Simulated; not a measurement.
# O4La4Ni4, r2SCAN: a self-consistent calculation at fixed positions

Program: an electronic-structure code (development build), plane waves with its own PAW datasets. The cell is a known structure type with other elements put in, at an estimated volume. It was generated, and needn't be a real material.

## Input

Lengths are in Å, energies in eV and positions fractional. Keys for the starting density, mixing and convergence are left out.

```yaml
crystal:
  lattice:
    - [0.0, 0.0, 4.89581578]
    - [4.64945239, -4.64945239, 2.44790789]
    - [4.64945239, 4.64945239, -2.44790789]
  atoms:
    - { symbol: O, position: [0.75, 0.18, 0.18] }
    - { symbol: O, position: [0.07, 0.18, 0.82] }
    - { symbol: O, position: [0.75, 0.82, 0.82] }
    - { symbol: O, position: [0.43, 0.82, 0.18] }
    - { symbol: La, position: [0.25, 0.18, 0.18] }
    - { symbol: La, position: [0.57, 0.18, 0.82] }
    - { symbol: La, position: [0.25, 0.82, 0.82] }
    - { symbol: La, position: [0.93, 0.82, 0.18] }
    - { symbol: Ni, position: [0.897, 0.203, 0.497] }
    - { symbol: Ni, position: [0.9, 0.497, 0.797] }
    - { symbol: Ni, position: [0.603, 0.797, 0.503] }
    - { symbol: Ni, position: [0.6, 0.503, 0.203] }
kpoints:
  mp_grid: { grid: [4, 3, 3], shift: [0.5, 0.0, 0.0] }
magnetization:
  spin_polarized: false
scf:
  occupations: { method: cold, width: 0.064 }
  lower_state_search: "off"
hamiltonian:
  pseudopotentials: { kind: paw }
  xc: r2scan
basis:
  ecutwfc: 500
```

## Result

- Free energy: -50720.2704 eV per cell, -4226.6892 eV per atom (its zero depends on the PAW datasets)
- Energy extrapolated to zero smearing: -50720.2717 eV per cell
- Valence electrons: 140
- k-points at the start of the run: 18
- Spin: not polarised

Electrons near each atom are the smooth valence density's integral over a sphere (radii in Å: O 0.95, La 1.40, Ni 1.38). The spheres may overlap, only waves up to 11 Å⁻¹ are summed, and the values aren't ionic charges.

| Atom | Electrons |
|---|---|
| O 1 | 5.75 |
| O 2 | 5.75 |
| O 3 | 5.75 |
| O 4 | 5.75 |
| La 5 | 8.38 |
| La 6 | 8.38 |
| La 7 | 8.38 |
| La 8 | 8.38 |
| Ni 9 | 17.41 |
| Ni 10 | 17.41 |
| Ni 11 | 17.41 |
| Ni 12 | 17.41 |

Long-wave Fourier components of the smooth valence density, as its integral over the cell times exp(-iG·r), in electrons:

| h k l | d, Å | Re | Im |
|---|---|---|---|
| 0 0 1 | 6.575 | 0.32 | 0.00 |
| 0 1 0 | 6.575 | 0.31 | 0.00 |
| 0 1 1 | 4.649 | -9.63 | 0.00 |
| 0 1 -1 | 4.649 | -9.64 | 0.00 |
| 1 0 0 | 4.332 | 0.00 | 35.7 |
| 1 0 -1 | 4.332 | 0.00 | -35.7 |
| 1 1 0 | 4.332 | 0.00 | -35.7 |
| 1 1 -1 | 4.332 | 0.00 | 35.7 |
| 0 0 2 | 3.288 | -18.3 | 0.00 |
| 0 2 0 | 3.288 | -18.3 | 0.00 |
| 1 0 1 | 3.170 | 0.00 | 9.53 |
| 1 0 -2 | 3.170 | 0.00 | -10.6 |
| 1 1 1 | 3.170 | 0.00 | -10.6 |
| 1 1 -2 | 3.170 | 0.00 | 9.53 |

This state isn't known to be the ground state.
